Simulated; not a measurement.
# SnO4, a composed functional: a self-consistent calculation at fixed positions

Program: an electronic-structure code (development build), plane waves with its own PAW datasets. The system is an isolated atom, molecule or cluster in a periodic box.

## Input

Lengths are in Å, energies in eV and positions fractional. Keys for the starting density, mixing and convergence are left out.

```yaml
crystal:
  lattice:
    - [12.832787, 0.0, 0.0]
    - [0.0, 12.433403, 0.0]
    - [0.0, 0.0, 12.630172]
  atoms:
    - { symbol: Sn, position: [0.487519289, 0.457289745, 0.472183025] }
    - { symbol: O, position: [0.464761398, 0.607089688, 0.495902998] }
    - { symbol: O, position: [0.380682075, 0.394363006, 0.386789038] }
    - { symbol: O, position: [0.473845654, 0.392910312, 0.613210962] }
    - { symbol: O, position: [0.619317925, 0.42430035, 0.429729621] }
kpoints:
  mp_grid: { grid: [1, 1, 1], shift: [0.0, 0.0, 0.0] }
magnetization:
  spin_polarized: false
scf:
  occupations: { method: fermi_dirac }
  lower_state_search: "off"
hamiltonian:
  pseudopotentials: { kind: paw }
  xc: { exchange: { pbe: 0.27, b88: 0.73 }, correlation: pbe }
basis:
  ecutwfc: 420
```

## Result

- Free energy: -8297.0661 eV per cell, -1659.4132 eV per atom (its zero depends on the PAW datasets)
- Energy extrapolated to zero smearing: -8296.6782 eV per cell
- Valence electrons: 38
- k-points at the start of the run: 1
- Spin: not polarised

Electrons near each atom are the smooth valence density's integral over a sphere (radii in Å: Sn 1.40, O 0.95). The spheres may overlap, only waves up to 11 Å⁻¹ are summed, and the values aren't ionic charges.

| Atom | Electrons |
|---|---|
| Sn 1 | 13.26 |
| O 2 | 5.38 |
| O 3 | 5.38 |
| O 4 | 5.34 |
| O 5 | 5.46 |

Long-wave Fourier components of the smooth valence density, as its integral over the cell times exp(-iG·r), in electrons:

| h k l | d, Å | Re | Im |
|---|---|---|---|
| 1 0 0 | 12.833 | -33.5 | -3.32 |
| 0 0 1 | 12.630 | -33.3 | -4.97 |
| 0 1 0 | 12.433 | -31.9 | -9.90 |
| 1 0 1 | 9.002 | 29.1 | 5.53 |
| 1 0 -1 | 9.002 | 30.1 | -0.76 |
| 1 1 0 | 8.930 | 27.6 | 10.2 |
| 1 -1 0 | 8.930 | 28.9 | -5.67 |
| 0 1 1 | 8.861 | 26.5 | 12.0 |
| 0 1 -1 | 8.861 | 29.8 | 3.07 |
| 1 1 1 | 7.291 | -24.1 | -10.1 |
| 1 1 -1 | 7.291 | -25.9 | -5.10 |
| 1 -1 1 | 7.291 | -25.6 | 0.97 |
| 1 -1 -1 | 7.291 | -24.7 | 7.83 |
| 2 0 0 | 6.416 | 22.8 | 6.10 |

This state isn't known to be the ground state.
